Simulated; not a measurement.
# Hf4Sn2Zn10, r2SCAN: a self-consistent calculation at fixed positions

Program: an electronic-structure code (development build), plane waves with its own PAW datasets. The cell is a known structure type with other elements put in, at an estimated volume. It was generated, and needn't be a real material.

## Input

Lengths are in Å, energies in eV and positions fractional. Keys for the starting density, mixing and convergence are left out.

```yaml
crystal:
  lattice:
    - [4.286148, 0.0, 0.0]
    - [2.143074, -7.952118, 0.0]
    - [0.0, 0.0, -8.733362]
  atoms:
    - { symbol: Hf, position: [0.79598, 0.40804, 0.75] }
    - { symbol: Hf, position: [0.20402, 0.59196, 0.25] }
    - { symbol: Hf, position: [0.0, 0.0, 0.0] }
    - { symbol: Hf, position: [0.0, 0.0, 0.5] }
    - { symbol: Sn, position: [0.44534, 0.10932, 0.75] }
    - { symbol: Sn, position: [0.55466, 0.89068, 0.25] }
    - { symbol: Zn, position: [0.18592, 0.62816, 0.89153] }
    - { symbol: Zn, position: [0.81408, 0.37184, 0.39153] }
    - { symbol: Zn, position: [0.81408, 0.37184, 0.10847] }
    - { symbol: Zn, position: [0.18592, 0.62816, 0.60847] }
    - { symbol: Zn, position: [0.34439, 0.31122, 0.98261] }
    - { symbol: Zn, position: [0.65561, 0.68878, 0.48261] }
    - { symbol: Zn, position: [0.65561, 0.68878, 0.01739] }
    - { symbol: Zn, position: [0.34439, 0.31122, 0.51739] }
    - { symbol: Zn, position: [0.60514, 0.78972, 0.75] }
    - { symbol: Zn, position: [0.39486, 0.21028, 0.25] }
kpoints:
  mp_grid: { grid: [4, 3, 2], shift: [0.0, 0.5, 0.0] }
magnetization:
  spin_polarized: false
scf:
  occupations: { method: gaussian, width: 0.0503 }
  lower_state_search: "off"
hamiltonian:
  pseudopotentials: { kind: paw }
  xc: r2scan
basis:
  ecutwfc: 500
```

## Result

- Free energy: -108267.9353 eV per cell, -6766.7460 eV per atom (its zero depends on the PAW datasets)
- Energy extrapolated to zero smearing: -108267.9322 eV per cell
- Valence electrons: 252
- k-points at the start of the run: 14
- Spin: not polarised

Electrons near each atom are the smooth valence density's integral over a sphere (radii in Å: Hf 1.40, Sn 1.40, Zn 1.40). The spheres may overlap, only waves up to 11 Å⁻¹ are summed, and the values aren't ionic charges.

| Atom | Electrons |
|---|---|
| Hf 1 | 23.73 |
| Hf 2 | 23.73 |
| Hf 3 | 23.61 |
| Hf 4 | 23.61 |
| Sn 5 | 12.50 |
| Sn 6 | 12.50 |
| Zn 7 | 11.47 |
| Zn 8 | 11.47 |
| Zn 9 | 11.47 |
| Zn 10 | 11.47 |
| Zn 11 | 11.56 |
| Zn 12 | 11.56 |
| Zn 13 | 11.56 |
| Zn 14 | 11.56 |
| Zn 15 | 11.40 |
| Zn 16 | 11.40 |

Long-wave Fourier components of the smooth valence density, as its integral over the cell times exp(-iG·r), in electrons:

| h k l | d, Å | Re | Im |
|---|---|---|---|
| 0 1 0 | 7.952 | -15.2 | 0.00 |
| 0 1 1 | 5.880 | 4.03 | 0.00 |
| 0 1 -1 | 5.880 | -4.03 | 0.00 |
| 0 0 2 | 4.367 | 6.11 | 0.00 |
| 1 0 0 | 4.138 | 11.4 | 0.00 |
| 1 1 0 | 4.138 | 11.4 | 0.00 |
| 0 2 0 | 3.976 | 14.2 | 0.00 |
| 0 1 2 | 3.828 | 33.6 | 0.00 |
| 0 1 -2 | 3.828 | 33.6 | 0.00 |
| 1 0 1 | 3.740 | -17.3 | 0.00 |
| 1 0 -1 | 3.740 | 17.3 | 0.00 |
| 1 1 1 | 3.740 | 17.4 | 0.00 |
| 1 1 -1 | 3.740 | -17.4 | 0.00 |
| 0 2 1 | 3.619 | -5.10 | 0.00 |

This state isn't known to be the ground state.
